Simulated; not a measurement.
# V2Rb2Br6, PBE: a self-consistent calculation at fixed positions

Program: an electronic-structure code (development build), plane waves with its own PAW datasets. The cell is strained, with displaced atoms. It was generated, and needn't be a real material.

## Input

Lengths are in Å, energies in eV and positions fractional. Keys for the starting density, mixing and convergence are left out.

```yaml
crystal:
  lattice:
    - [7.374531, 0.004263, 4.2e-05]
    - [-3.683574, 6.372366, 0.009816]
    - [3.5e-05, 0.009629, 6.253466]
  atoms:
    - { symbol: V, position: [0.946439, 0.937281, 0.002476] }
    - { symbol: V, position: [0.998546, 0.966991, 0.493832] }
    - { symbol: Rb, position: [0.324743, 0.661605, 0.755065] }
    - { symbol: Rb, position: [0.667727, 0.370862, 0.260429] }
    - { symbol: Br, position: [0.168888, 0.339905, 0.245241] }
    - { symbol: Br, position: [0.854363, 0.204678, 0.749672] }
    - { symbol: Br, position: [0.677254, 0.838068, 0.238405] }
    - { symbol: Br, position: [0.835194, 0.655643, 0.759984] }
    - { symbol: Br, position: [0.208597, 0.833592, 0.245465] }
    - { symbol: Br, position: [0.353066, 0.178044, 0.777404] }
kpoints:
  mp_grid: { grid: [3, 3, 3], shift: [0.5, 0.5, 0.5] }
magnetization:
  spin_polarized: false
scf:
  occupations: { method: gaussian, width: 0.1451 }
  lower_state_search: "off"
hamiltonian:
  pseudopotentials: { kind: paw }
  xc: pbe
basis:
  ecutwfc: 420
```

## Result

- Free energy: -29066.9636 eV per cell, -2906.6964 eV per atom (its zero depends on the PAW datasets)
- Energy extrapolated to zero smearing: -29066.8513 eV per cell
- Valence electrons: 86
- k-points at the start of the run: 14
- Spin: not polarised

Electrons near each atom are the smooth valence density's integral over a sphere (radii in Å: V 1.40, Rb 1.40, Br 1.40). The spheres may overlap, only waves up to 11 Å⁻¹ are summed, and the values aren't ionic charges.

| Atom | Electrons |
|---|---|
| V 1 | 12.08 |
| V 2 | 11.78 |
| Rb 3 | 7.44 |
| Rb 4 | 7.44 |
| Br 5 | 6.06 |
| Br 6 | 6.06 |
| Br 7 | 6.23 |
| Br 8 | 6.20 |
| Br 9 | 6.08 |
| Br 10 | 6.06 |

Long-wave Fourier components of the smooth valence density, as its integral over the cell times exp(-iG·r), in electrons:

| h k l | d, Å | Re | Im |
|---|---|---|---|
| 1 0 0 | 6.387 | 20.3 | 3.09 |
| 1 -1 0 | 6.380 | 20.3 | -3.46 |
| 0 1 0 | 6.375 | 16.9 | 6.57 |
| 0 0 1 | 6.253 | 1.86 | -0.68 |
| 1 0 1 | 4.472 | 1.23 | 3.08 |
| 0 1 1 | 4.471 | -0.39 | 1.05 |
| 1 -1 -1 | 4.470 | 2.53 | 3.34 |
| 1 0 -1 | 4.465 | -2.95 | 1.82 |
| 1 -1 1 | 4.463 | -0.77 | -0.75 |
| 0 1 -1 | 4.457 | 0.35 | 3.15 |
| 2 -1 0 | 3.687 | 21.2 | 5.33 |
| 1 1 0 | 3.684 | 18.1 | 6.42 |
| 1 -2 0 | 3.680 | 19.4 | -5.67 |
| 2 0 0 | 3.193 | 0.86 | 7.59 |

This state isn't known to be the ground state.
